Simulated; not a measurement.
# Bi2Li2F8, r2SCAN: a self-consistent calculation at fixed positions

Program: an electronic-structure code (development build), plane waves with its own PAW datasets. The cell is strained, with displaced atoms. It was generated, and needn't be a real material.

## Input

Lengths are in Å, energies in eV and positions fractional. Keys for the starting density, mixing and convergence are left out.

```yaml
crystal:
  lattice:
    - [0.000768, 5.3004, -0.000301]
    - [5.298032, 0.000768, 0.000265]
    - [2.649118, 2.650906, -5.65769]
  atoms:
    - { symbol: Bi, position: [0.987962, 0.982355, 0.009292] }
    - { symbol: Bi, position: [0.746547, 0.269885, 0.501503] }
    - { symbol: Li, position: [0.474786, 0.475911, 0.995867] }
    - { symbol: Li, position: [0.22758, 0.70996, 0.512864] }
    - { symbol: F, position: [0.342503, 0.401245, 0.654705] }
    - { symbol: F, position: [0.131549, 0.249783, 0.178377] }
    - { symbol: F, position: [0.030422, 0.952989, 0.653726] }
    - { symbol: F, position: [0.702131, 0.594945, 0.152611] }
    - { symbol: F, position: [0.433455, 0.838344, 0.859795] }
    - { symbol: F, position: [0.596908, 0.012287, 0.345517] }
    - { symbol: F, position: [0.732164, 0.284949, 0.82071] }
    - { symbol: F, position: [0.030482, 0.644001, 0.342114] }
kpoints:
  mp_grid: { grid: [4, 4, 3], shift: [0.0, 0.0, 0.0] }
magnetization:
  spin_polarized: false
scf:
  occupations: { method: fermi_dirac }
  lower_state_search: "off"
hamiltonian:
  pseudopotentials: { kind: paw }
  xc: r2scan
basis:
  ecutwfc: 500
```

## Result

- Free energy: -31720.0375 eV per cell, -2643.3365 eV per atom (its zero depends on the PAW datasets)
- Energy extrapolated to zero smearing: -31720.0375 eV per cell
- Valence electrons: 92
- k-points at the start of the run: 26
- Spin: not polarised

Electrons near each atom are the smooth valence density's integral over a sphere (radii in Å: Bi 1.40, Li 1.40, F 0.96). The spheres may overlap, only waves up to 11 Å⁻¹ are summed, and the values aren't ionic charges.

| Atom | Electrons |
|---|---|
| Bi 1 | 12.43 |
| Bi 2 | 12.63 |
| Li 3 | 3.62 |
| Li 4 | 3.54 |
| F 5 | 6.76 |
| F 6 | 6.75 |
| F 7 | 6.72 |
| F 8 | 6.75 |
| F 9 | 6.73 |
| F 10 | 6.72 |
| F 11 | 6.77 |
| F 12 | 6.79 |

Long-wave Fourier components of the smooth valence density, as the integral over the cell of the density times exp(-iG·r), in electrons:

| h k l | d, Å | Re | Im |
|---|---|---|---|
| 0 0 1 | 5.658 | -1.17 | -0.67 |
| 1 0 1 | 4.800 | 7.89 | -10.3 |
| 1 0 0 | 4.800 | 8.37 | 10.2 |
| 0 1 0 | 4.798 | 6.88 | -8.79 |
| 0 1 1 | 4.798 | 10.9 | 11.9 |
| 1 1 1 | 3.748 | -1.17 | 5.39 |
| 1 -1 0 | 3.747 | -0.23 | -1.15 |
| 1 1 2 | 3.124 | 16.0 | -2.33 |
| 1 1 0 | 3.124 | 17.1 | 1.32 |
| 1 -1 1 | 3.124 | 17.8 | 1.99 |
| 1 -1 -1 | 3.123 | 18.7 | 2.74 |
| 1 0 2 | 3.073 | -3.42 | -4.08 |
| 1 0 -1 | 3.073 | -2.63 | 4.24 |
| 0 1 -1 | 3.073 | 1.07 | 2.21 |

This state isn't known to be the ground state.
